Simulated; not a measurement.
# CrHGeCa, ωPBEh: a self-consistent calculation at fixed positions

Program: an electronic-structure code (development build), plane waves with its own PAW datasets. The cell is a known structure type with other elements put in, at an estimated volume. It was generated, and needn't be a real material.

## Input

Lengths are in Å, energies in eV and positions fractional. Keys for the starting density, mixing and convergence are left out.

```yaml
crystal:
  lattice:
    - [2.02382029, 3.50535513, 0.0]
    - [-2.02382029, 3.50535513, 0.0]
    - [0.0, 0.0, 4.68010594]
  atoms:
    - { symbol: Cr, position: [0.6667, 0.6666, 0.5652], spin: 3.0 }
    - { symbol: H, position: [0.6667, 0.6666, 0.9293] }
    - { symbol: Ge, position: [0.3333, 0.3334, 0.4243] }
    - { symbol: Ca, position: [0.0, 0.0, 0.0] }
kpoints:
  mp_grid: { grid: [3, 3, 2], shift: [0, 0, 0] }
magnetization:
  spin_polarized: true
scf:
  occupations: { method: fermi_dirac }
hamiltonian:
  pseudopotentials: { kind: paw }
  xc: wpbeh
basis:
  ecutwfc: 420
```

## Result

The hybrid ran on the mesh above. Its free energy and density were then corrected to a 5×5×4 mesh, by adding the change that a PBE run showed between the two meshes.

- Free energy: -9508.4313 eV per cell, -2377.1078 eV per atom (its zero depends on the PAW datasets)
- Valence electrons: 39
- k-points at the start of the run: 8
- Spin: collinear
- Total spin moment of the cell: about 3.0 μB

Electrons near each atom are the smooth valence density's integral over a sphere (radii in Å: Cr 1.40, H 0.66, Ge 1.40, Ca 1.40). The spheres may overlap, only waves up to 11 Å⁻¹ are summed, and the values aren't ionic charges. The spin moments are the program's own, from other spheres that don't overlap.

| Atom | Electrons | Spin moment, μB |
|---|---|---|
| Cr 1 | 13.43 | 2.45 |
| H 2 | 0.70 | -0.04 |
| Ge 3 | 13.22 | -0.27 |
| Ca 4 | 8.46 | -0.01 |

Long-wave Fourier components of the smooth valence density, as its integral over the cell times exp(-iG·r), in electrons:

| h k l | d, Å | Re | Im |
|---|---|---|---|
| 0 0 1 | 4.680 | -13.0 | -0.43 |
| 0 1 0 | 3.505 | -4.53 | 0.46 |
| 1 1 0 | 3.505 | -4.51 | -0.47 |
| 1 0 0 | 3.505 | -4.51 | 0.47 |
| 0 1 1 | 2.806 | 6.14 | 0.80 |
| 0 1 -1 | 2.806 | 20.3 | 0.47 |
| 1 1 1 | 2.806 | 20.3 | -0.47 |
| 1 1 -1 | 2.806 | 6.13 | -0.80 |
| 1 0 1 | 2.806 | 6.13 | 0.80 |
| 1 0 -1 | 2.806 | 20.3 | 0.47 |
| 0 0 2 | 2.340 | 14.8 | 1.54 |
| 1 2 0 | 2.024 | 18.1 | 0.00 |
| 1 -1 0 | 2.024 | 18.1 | 0.00 |
| 2 1 0 | 2.024 | 18.2 | 0.00 |

This state isn't known to be the ground state.
